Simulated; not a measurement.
# Bi2O6Al2, r2SCAN: a self-consistent calculation at fixed positions

Program: an electronic-structure code (development build), plane waves with its own PAW datasets. The cell matches entry 4002369 of the Crystallography Open Database, at 0.994 times its volume per atom.

## Input

Lengths are in Å, energies in eV and positions fractional. Keys for the starting density, mixing and convergence are left out.

```yaml
crystal:
  lattice:
    - [2.681866, 4.645123, 0.0]
    - [-2.681866, 4.645123, 0.0]
    - [0.0, -3.096749, 4.454709]
  atoms:
    - { symbol: Bi, position: [0.0, 0.0, 0.0] }
    - { symbol: Bi, position: [0.5, 0.5, 0.5] }
    - { symbol: O, position: [0.4907, 0.4354, 0.8743] }
    - { symbol: O, position: [0.9482, 0.4907, 0.8743] }
    - { symbol: O, position: [0.4354, 0.9482, 0.8743] }
    - { symbol: O, position: [0.4482, 0.9354, 0.3743] }
    - { symbol: O, position: [0.9354, 0.9907, 0.3743] }
    - { symbol: O, position: [0.9907, 0.4482, 0.3743] }
    - { symbol: Al, position: [0.2222, 0.2222, 0.6666] }
    - { symbol: Al, position: [0.7222, 0.7222, 0.1666] }
kpoints:
  mp_grid: { grid: [4, 4, 4], shift: [0.0, 0.0, 0.5] }
magnetization:
  spin_polarized: false
scf:
  occupations: { method: gaussian, width: 0.0297 }
  lower_state_search: "off"
hamiltonian:
  pseudopotentials: { kind: paw }
  xc: r2scan
basis:
  ecutwfc: 500
```

## Result

- Free energy: -29321.4472 eV per cell, -2932.1447 eV per atom (its zero depends on the PAW datasets)
- Energy extrapolated to zero smearing: -29321.4472 eV per cell
- Valence electrons: 72
- k-points at the start of the run: 10
- Spin: not polarised

Electrons near each atom are the smooth valence density's integral over a sphere (radii in Å: Bi 1.40, O 0.95, Al 1.40). The spheres may overlap, only waves up to 11 Å⁻¹ are summed, and the values aren't ionic charges.

| Atom | Electrons |
|---|---|
| Bi 1 | 12.67 |
| Bi 2 | 12.67 |
| O 3 | 5.82 |
| O 4 | 5.82 |
| O 5 | 5.82 |
| O 6 | 5.82 |
| O 7 | 5.82 |
| O 8 | 5.82 |
| Al 9 | 3.79 |
| Al 10 | 3.79 |

Long-wave Fourier components of the smooth valence density, as its integral over the cell times exp(-iG·r), in electrons:

| h k l | d, Å | Re | Im |
|---|---|---|---|
| 1 1 0 | 3.814 | 9.53 | -6.65 |
| 1 0 -1 | 3.814 | 9.53 | 6.65 |
| 0 1 -1 | 3.814 | 9.53 | 6.65 |
| 1 0 1 | 2.712 | 9.45 | -6.17 |
| 0 1 1 | 2.712 | 9.45 | -6.17 |
| 1 1 -2 | 2.712 | 9.45 | 6.17 |
| 1 2 -1 | 2.682 | 5.72 | 0.00 |
| 1 -1 0 | 2.682 | 5.72 | 0.00 |
| 2 1 -1 | 2.682 | 5.72 | 0.00 |
| 2 1 0 | 2.298 | -3.58 | 3.50 |
| 1 2 0 | 2.298 | 3.58 | -3.50 |
| 1 -1 1 | 2.298 | 3.58 | -3.50 |
| 1 -1 -1 | 2.298 | -3.58 | -3.50 |
| 2 1 -2 | 2.298 | 3.58 | 3.50 |

This state isn't known to be the ground state.
